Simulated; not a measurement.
# SbMn2Na3O6, revPBE: a self-consistent calculation at fixed positions

Program: an electronic-structure code (development build), plane waves with its own PAW datasets. The cell is a slab in vacuum. It was generated, and needn't be a real material.

## Input

Lengths are in Å, energies in eV and positions fractional. Keys for the starting density, mixing and convergence are left out.

```yaml
crystal:
  lattice:
    - [5.753709, 0.0, 0.0]
    - [0.768831, -5.485656, 0.0]
    - [0.0, 0.0, 14.078025]
  atoms:
    - { symbol: Sb, position: [0.127351, 0.246119, 0.188333] }
    - { symbol: Mn, position: [0.069064, 0.762726, 0.077721] }
    - { symbol: Mn, position: [0.224066, 0.732245, 0.29442] }
    - { symbol: Na, position: [0.525892, 0.025726, 0.024345] }
    - { symbol: Na, position: [0.604629, 0.527473, 0.127878] }
    - { symbol: Na, position: [0.68807, 0.008038, 0.241097] }
    - { symbol: O, position: [0.265745, 0.381129, 0.066061] }
    - { symbol: O, position: [0.926591, 0.599789, 0.202156] }
    - { symbol: O, position: [0.036743, 0.097623, 0.30744] }
    - { symbol: O, position: [0.327456, 0.926874, 0.165212] }
    - { symbol: O, position: [0.87812, 0.14906, 0.105818] }
    - { symbol: O, position: [0.392188, 0.388344, 0.261639] }
kpoints:
  mp_grid: { grid: [3, 4, 1], shift: [0.5, 0.5, 0.0] }
magnetization:
  spin_polarized: true
scf:
  occupations: { method: fermi_dirac }
hamiltonian:
  pseudopotentials: { kind: paw }
  xc: revpbe
basis:
  ecutwfc: 420
```

## Result

- Free energy: -22172.1541 eV per cell, -1847.6795 eV per atom (its zero depends on the PAW datasets)
- Energy extrapolated to zero smearing: -22172.1473 eV per cell
- Valence electrons: 108
- k-points at the start of the run: 6
- Spin: collinear
- Total spin moment of the cell: about 0.0 μB

Electrons near each atom are the smooth valence density's integral over a sphere (radii in Å: Sb 1.40, Mn 1.40, Na 1.40, O 0.95). The spheres may overlap, only waves up to 11 Å⁻¹ are summed, and the values aren't ionic charges. The spin moments are the program's own, from other spheres that don't overlap.

| Atom | Electrons | Spin moment, μB |
|---|---|---|
| Sb 1 | 13.72 | 0.00 |
| Mn 2 | 13.91 | -3.92 |
| Mn 3 | 13.96 | 3.87 |
| Na 4 | 8.26 | 0.00 |
| Na 5 | 8.44 | 0.00 |
| Na 6 | 8.37 | 0.00 |
| O 7 | 5.60 | 0.00 |
| O 8 | 5.62 | -0.05 |
| O 9 | 5.64 | 0.01 |
| O 10 | 5.71 | -0.03 |
| O 11 | 5.66 | 0.01 |
| O 12 | 5.62 | 0.03 |

Long-wave Fourier components of the smooth valence density, as its integral over the cell times exp(-iG·r), in electrons:

| h k l | d, Å | Re | Im |
|---|---|---|---|
| 0 0 1 | 14.078 | 42.0 | -79.4 |
| 0 0 2 | 7.039 | -26.4 | -38.7 |
| 1 0 0 | 5.698 | 12.7 | -22.9 |
| 0 1 0 | 5.486 | 7.61 | 3.50 |
| 1 0 1 | 5.282 | -16.1 | -14.9 |
| 1 0 -1 | 5.282 | 20.3 | 9.33 |
| 0 1 1 | 5.111 | 4.53 | -3.69 |
| 0 1 -1 | 5.111 | 0.91 | 2.72 |
| 0 0 3 | 4.693 | -4.27 | 0.32 |
| 1 0 2 | 4.429 | -6.33 | 2.91 |
| 1 0 -2 | 4.429 | -7.39 | 14.8 |
| 0 1 2 | 4.327 | -1.98 | 4.78 |
| 0 1 -2 | 4.327 | 4.88 | -1.06 |
| 1 1 0 | 4.258 | 6.75 | 10.2 |

This state isn't known to be the ground state.
